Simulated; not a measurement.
# Lu2O6B2, PBE: a self-consistent calculation at fixed positions

Program: an electronic-structure code (development build), plane waves with its own PAW datasets. The cell matches entry 2300379 of the Crystallography Open Database, at 0.989 times its volume per atom.

## Input

Lengths are in Å, energies in eV and positions fractional. Keys for the starting density, mixing and convergence are left out.

```yaml
crystal:
  lattice:
    - [2.44852104, 1.41364941, 5.3839268]
    - [-2.44852104, 1.41364941, 5.3839268]
    - [0.0, -2.82730878, 5.3839268]
  atoms:
    - { symbol: Lu, position: [0.0, 0.0, 0.0] }
    - { symbol: Lu, position: [0.5, 0.5, 0.5] }
    - { symbol: O, position: [0.9713, 0.5287, 0.25] }
    - { symbol: O, position: [0.25, 0.9713, 0.5287] }
    - { symbol: O, position: [0.5287, 0.25, 0.9713] }
    - { symbol: O, position: [0.0287, 0.4713, 0.75] }
    - { symbol: O, position: [0.75, 0.0287, 0.4713] }
    - { symbol: O, position: [0.4713, 0.75, 0.0287] }
    - { symbol: B, position: [0.25, 0.25, 0.25] }
    - { symbol: B, position: [0.75, 0.75, 0.75] }
kpoints:
  mp_grid: { grid: [5, 5, 5], shift: [0.5, 0.5, 0.5] }
magnetization:
  spin_polarized: false
scf:
  occupations: { method: cold, width: 0.2769 }
hamiltonian:
  pseudopotentials: { kind: paw }
  xc: pbe
basis:
  ecutwfc: 420
```

## Result

- Free energy: -33196.9066 eV per cell, -3319.6907 eV per atom (its zero depends on the PAW datasets)
- Energy extrapolated to zero smearing: -33196.9066 eV per cell
- Valence electrons: 92
- k-points at the start of the run: 19
- Spin: not polarised

Electrons near each atom are the smooth valence density's integral over a sphere (radii in Å: Lu 1.40, O 0.95, B 1.15). The spheres may overlap, only waves up to 11 Å⁻¹ are summed, and the values aren't ionic charges.

| Atom | Electrons |
|---|---|
| Lu 1 | 23.02 |
| Lu 2 | 23.02 |
| O 3 | 5.93 |
| O 4 | 5.93 |
| O 5 | 5.93 |
| O 6 | 5.93 |
| O 7 | 5.93 |
| O 8 | 5.93 |
| B 9 | 5.50 |
| B 10 | 5.50 |

Long-wave Fourier components of the smooth valence density, as its integral over the cell times exp(-iG·r), in electrons:

| h k l | d, Å | Re | Im |
|---|---|---|---|
| 1 1 0 | 3.755 | 28.7 | 0.00 |
| 0 1 1 | 3.755 | 28.7 | 0.00 |
| 1 0 1 | 3.755 | 28.7 | 0.00 |
| 1 2 1 | 2.924 | 41.9 | 0.00 |
| 1 1 2 | 2.924 | 41.9 | 0.00 |
| 2 1 1 | 2.924 | 41.9 | 0.00 |
| 2 2 2 | 2.692 | 4.80 | 0.00 |
| 0 1 -1 | 2.449 | 21.7 | 0.00 |
| 1 0 -1 | 2.449 | 21.7 | 0.00 |
| 1 -1 0 | 2.449 | 21.7 | 0.00 |
| 0 1 2 | 2.229 | 16.4 | 0.00 |
| 1 2 0 | 2.229 | 16.4 | 0.00 |
| 2 1 0 | 2.229 | -16.4 | 0.00 |
| 1 0 2 | 2.229 | -16.4 | 0.00 |

This state isn't known to be the ground state.
